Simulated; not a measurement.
# ZnZr, a composed functional: a self-consistent calculation at fixed positions

Program: an electronic-structure code (development build), plane waves with its own PAW datasets. The cell is a known structure type with other elements put in, at an estimated volume. It was generated, and needn't be a real material.

## Input

Lengths are in Å, energies in eV and positions fractional. Keys for the starting density, mixing and convergence are left out.

```yaml
crystal:
  lattice:
    - [3.17575, 0.0, 0.0]
    - [0.0, 3.17575, 0.0]
    - [0.0, 0.0, 3.17575]
  atoms:
    - { symbol: Zn, position: [0.0, 0.0, 0.0] }
    - { symbol: Zr, position: [0.5, 0.5, 0.5] }
kpoints:
  mp_grid: { grid: [4, 4, 4], shift: [0, 0, 0] }
magnetization:
  spin_polarized: false
scf:
  occupations: { method: gaussian, width: 0.0607 }
hamiltonian:
  pseudopotentials: { kind: paw }
  xc:
    exchange: pbe
    correlation: pbe
    exx: { coeff: 0.236, omega: 0.131 }
basis:
  ecutwfc: 420
```

## Result

The hybrid ran on the mesh above. Its free energy and density were then corrected to a 6×6×6 mesh, by adding the change that a PBE run showed between the two meshes.

- Free energy: -7505.1427 eV per cell, -3752.5713 eV per atom (its zero depends on the PAW datasets)
- Valence electrons: 24
- k-points at the start of the run: 10
- Spin: not polarised

Electrons near each atom are the smooth valence density's integral over a sphere (radii in Å: Zn 1.40, Zr 1.40). The spheres may overlap, only waves up to 11 Å⁻¹ are summed, and the values aren't ionic charges.

| Atom | Electrons |
|---|---|
| Zn 1 | 11.80 |
| Zr 2 | 10.21 |

Long-wave Fourier components of the smooth valence density, as its integral over the cell times exp(-iG·r), in electrons:

| h k l | d, Å | Re | Im |
|---|---|---|---|
| 0 0 1 | 3.176 | 2.45 | 0.00 |
| 0 1 0 | 3.176 | 2.45 | 0.00 |
| 1 0 0 | 3.176 | 2.45 | 0.00 |
| 0 1 1 | 2.246 | 10.8 | 0.00 |
| 0 1 -1 | 2.246 | 10.8 | 0.00 |
| 1 0 1 | 2.246 | 10.8 | 0.00 |
| 1 0 -1 | 2.246 | 10.8 | 0.00 |
| 1 1 0 | 2.246 | 10.8 | 0.00 |
| 1 -1 0 | 2.246 | 10.8 | 0.00 |
| 1 1 1 | 1.833 | 3.24 | 0.00 |
| 1 1 -1 | 1.833 | 3.24 | 0.00 |
| 1 -1 1 | 1.833 | 3.24 | 0.00 |
| 1 -1 -1 | 1.833 | 3.24 | 0.00 |
| 0 0 2 | 1.588 | 7.01 | 0.00 |

This state isn't known to be the ground state.
